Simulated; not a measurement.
# BaNd2PdO5, a composed functional: a self-consistent calculation at fixed positions

Program: an electronic-structure code (development build), plane waves with its own PAW datasets. The cell is a known structure type with other elements put in, then strained and with its atoms displaced. It was generated, and needn't be a real material.

## Input

Lengths are in Å, energies in eV and positions fractional. Keys for the starting density, mixing and convergence are left out.

```yaml
crystal:
  lattice:
    - [-0.006521, 6.00726, -0.005446]
    - [3.869417, -0.004209, -0.005984]
    - [1.94055, 3.006873, -5.851424]
  atoms:
    - { symbol: Ba, position: [0.006008, 0.984794, 0.987898] }
    - { symbol: Nd, position: [0.683439, 0.131752, 0.593997] }
    - { symbol: Nd, position: [0.253278, 0.787574, 0.412452] }
    - { symbol: Pd, position: [0.499655, 0.459993, 0.002696] }
    - { symbol: O, position: [0.084466, 0.355053, 0.272358] }
    - { symbol: O, position: [0.616153, 0.362153, 0.255014] }
    - { symbol: O, position: [0.884868, 0.642807, 0.702411] }
    - { symbol: O, position: [0.383606, 0.644214, 0.714189] }
    - { symbol: O, position: [0.511433, 0.963977, 0.997501] }
kpoints:
  mp_grid: { grid: [4, 5, 3], shift: [0.5, 0.5, 0.5] }
magnetization:
  spin_polarized: false
scf:
  occupations: { method: fermi_dirac }
  lower_state_search: "off"
hamiltonian:
  pseudopotentials: { kind: paw }
  xc: { exchange: b88, correlation: lyp }
basis:
  ecutwfc: 420
```

## Result

- Free energy: -30510.4864 eV per cell, -3390.0540 eV per atom (its zero depends on the PAW datasets)
- Energy extrapolated to zero smearing: -30510.0246 eV per cell
- Valence electrons: 86
- k-points at the start of the run: 30
- Spin: not polarised

Electrons near each atom are the smooth valence density's integral over a sphere (radii in Å: Ba 1.40, Nd 1.40, Pd 1.40, O 0.95). The spheres may overlap, only waves up to 11 Å⁻¹ are summed, and the values aren't ionic charges.

| Atom | Electrons |
|---|---|
| Ba 1 | 7.38 |
| Nd 2 | 11.64 |
| Nd 3 | 11.64 |
| Pd 4 | 17.80 |
| O 5 | 5.63 |
| O 6 | 5.61 |
| O 7 | 5.69 |
| O 8 | 5.64 |
| O 9 | 5.81 |

Long-wave Fourier components of the smooth valence density, as its integral over the cell times exp(-iG·r), in electrons:

| h k l | d, Å | Re | Im |
|---|---|---|---|
| 0 0 1 | 5.846 | 6.17 | 0.37 |
| 1 0 1 | 5.347 | -21.2 | -1.14 |
| 1 0 0 | 5.339 | -18.0 | 0.07 |
| 0 1 1 | 3.677 | -15.5 | -1.84 |
| 0 1 0 | 3.670 | -8.49 | 0.28 |
| 1 0 2 | 3.272 | -0.91 | 2.71 |
| 1 0 -1 | 3.267 | -4.59 | 2.56 |
| 1 -1 0 | 3.256 | -3.58 | -1.42 |
| 1 1 1 | 3.250 | -2.24 | -3.44 |
| 2 0 1 | 3.004 | 13.8 | 0.79 |
| 0 0 2 | 2.923 | 7.89 | -2.90 |
| 1 -1 -1 | 2.847 | 21.8 | -2.99 |
| 1 1 2 | 2.845 | 19.7 | 7.51 |
| 1 -1 1 | 2.843 | 17.8 | -2.04 |

This state isn't known to be the ground state.
